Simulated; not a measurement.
# Se6PdNb2, LDA: a self-consistent calculation at fixed positions

Program: an electronic-structure code (development build), plane waves with its own PAW datasets. The cell is a known structure type with other elements put in, at an estimated volume. It was generated, and needn't be a real material.

## Input

Lengths are in Å, energies in eV and positions fractional. Keys for the starting density, mixing and convergence are left out.

```yaml
crystal:
  lattice:
    - [0.0, 3.45223211, 0.0]
    - [6.21813256, -1.72611656, 0.0]
    - [-1.65924467, 1.72611656, -9.48113564]
  atoms:
    - { symbol: Se, position: [0.01129, 0.78154, 0.75896] }
    - { symbol: Se, position: [0.98871, 0.21846, 0.24104] }
    - { symbol: Pd, position: [0.0, 0.0, 0.0] }
    - { symbol: Se, position: [0.78096, 0.68914, 0.12722] }
    - { symbol: Se, position: [0.21904, 0.31086, 0.87278] }
    - { symbol: Nb, position: [0.31514, 0.92395, 0.29367] }
    - { symbol: Nb, position: [0.68486, 0.07605, 0.70633] }
    - { symbol: Se, position: [0.34127, 0.22245, 0.53991] }
    - { symbol: Se, position: [0.65873, 0.77755, 0.46009] }
kpoints:
  mp_grid: { grid: [6, 3, 2], shift: [0.5, 0.0, 0.0] }
magnetization:
  spin_polarized: false
scf:
  occupations: { method: gaussian, width: 0.0334 }
  lower_state_search: "off"
hamiltonian:
  pseudopotentials: { kind: paw }
  xc: lda
basis:
  ecutwfc: 420
```

## Result

- Free energy: -48035.5303 eV per cell, -5337.2811 eV per atom (its zero depends on the PAW datasets)
- Energy extrapolated to zero smearing: -48035.5303 eV per cell
- Valence electrons: 140
- k-points at the start of the run: 18
- Spin: not polarised

Electrons near each atom are the smooth valence density's integral over a sphere (radii in Å: Se 1.40, Pd 1.40, Nb 1.40). The spheres may overlap, only waves up to 11 Å⁻¹ are summed, and the values aren't ionic charges.

| Atom | Electrons |
|---|---|
| Se 1 | 15.05 |
| Se 2 | 15.05 |
| Pd 3 | 17.40 |
| Se 4 | 15.08 |
| Se 5 | 15.08 |
| Nb 6 | 11.38 |
| Nb 7 | 11.38 |
| Se 8 | 15.06 |
| Se 9 | 15.06 |

Long-wave Fourier components of the smooth valence density, as its integral over the cell times exp(-iG·r), in electrons:

| h k l | d, Å | Re | Im |
|---|---|---|---|
| 0 0 1 | 9.481 | 4.03 | 0.00 |
| 0 1 0 | 6.125 | 35.1 | 0.00 |
| 0 1 -1 | 5.604 | -8.36 | 0.00 |
| 0 1 1 | 4.783 | 5.76 | 0.00 |
| 0 0 2 | 4.741 | -5.43 | 0.00 |
| 0 1 -2 | 4.107 | -4.75 | 0.00 |
| 0 1 2 | 3.470 | 4.62 | 0.00 |
| 1 0 0 | 3.299 | 21.4 | 0.00 |
| 1 -1 1 | 3.299 | 21.4 | 0.00 |
| 1 0 1 | 3.247 | 39.8 | 0.00 |
| 1 -1 0 | 3.247 | 39.8 | 0.00 |
| 0 0 3 | 3.160 | -14.2 | 0.00 |
| 0 2 -1 | 3.073 | 24.2 | 0.00 |
| 0 2 0 | 3.062 | -37.1 | 0.00 |

This state isn't known to be the ground state.
